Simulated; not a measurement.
# FeO3Sr, r2SCAN +U: a self-consistent calculation at fixed positions

Program: an electronic-structure code (development build), plane waves with its own PAW datasets. The cell is a known structure type with other elements put in, at an estimated volume. It was generated, and needn't be a real material.

## Input

Lengths are in Å, energies in eV and positions fractional. Keys for the starting density, mixing and convergence are left out.

```yaml
crystal:
  lattice:
    - [3.93127644, 0.0, 0.0]
    - [0.0, 3.93127644, 0.0]
    - [0.0, 0.0, 3.93127644]
  atoms:
    - { symbol: Fe, position: [0.0, 0.0, 0.0], spin: 4.0 }
    - { symbol: O, position: [0.5, 0.0, 0.0] }
    - { symbol: O, position: [0.0, 0.5, 0.0] }
    - { symbol: O, position: [0.0, 0.0, 0.5] }
    - { symbol: Sr, position: [0.5, 0.5, 0.5] }
kpoints:
  mp_grid: { grid: [5, 5, 5], shift: [0.5, 0.5, 0.5] }
magnetization:
  spin_polarized: true
scf:
  occupations: { method: fermi_dirac, width: 0.0133 }
hamiltonian:
  pseudopotentials: { kind: paw }
  xc: r2scan
  hubbard:
    projectors: all-electron-ortho-atomic
    sites: [{ species: Fe, l: d, u_eff: 6.3 }]
basis:
  ecutwfc: 500
```

## Result

- Free energy: -9747.1943 eV per cell, -1949.4389 eV per atom (its zero depends on the PAW datasets)
- Energy extrapolated to zero smearing: -9747.1941 eV per cell
- Valence electrons: 44
- k-points at the start of the run: 10
- Spin: collinear
- Total spin moment of the cell: about 4.2 μB

Electrons near each atom are the smooth valence density's integral over a sphere (radii in Å: Fe 1.40, O 0.95, Sr 1.40). The spheres may overlap, only waves up to 11 Å⁻¹ are summed, and the values aren't ionic charges. The spin moments are the program's own, from other spheres that don't overlap.

| Atom | Electrons | Spin moment, μB |
|---|---|---|
| Fe 1 | 16.02 | 3.90 |
| O 2 | 5.70 | 0.00 |
| O 3 | 5.70 | 0.00 |
| O 4 | 5.70 | 0.00 |
| Sr 5 | 8.02 | 0.00 |

Eigenvalues of the Hubbard occupation matrices (spin up; spin down):

- Fe 1 3d: 0.94 0.94 1.00 1.00 1.00; 0.10 0.10 0.10 0.24 0.24

Long-wave Fourier components of the smooth valence density, as its integral over the cell times exp(-iG·r), in electrons:

| h k l | d, Å | Re | Im |
|---|---|---|---|
| 0 0 1 | 3.931 | 11.6 | 0.00 |
| 0 1 0 | 3.931 | 11.6 | 0.00 |
| 1 0 0 | 3.931 | 11.6 | 0.00 |
| 0 1 1 | 2.780 | 10.4 | 0.00 |
| 0 1 -1 | 2.780 | 10.4 | 0.00 |
| 1 0 1 | 2.780 | 10.4 | 0.00 |
| 1 0 -1 | 2.780 | 10.4 | 0.00 |
| 1 1 0 | 2.780 | 10.4 | 0.00 |
| 1 -1 0 | 2.780 | 10.4 | 0.00 |
| 1 1 1 | 2.270 | -4.50 | 0.00 |
| 1 1 -1 | 2.270 | -4.50 | 0.00 |
| 1 -1 1 | 2.270 | -4.50 | 0.00 |
| 1 -1 -1 | 2.270 | -4.50 | 0.00 |
| 0 0 2 | 1.966 | 19.2 | 0.00 |

This state isn't known to be the ground state.
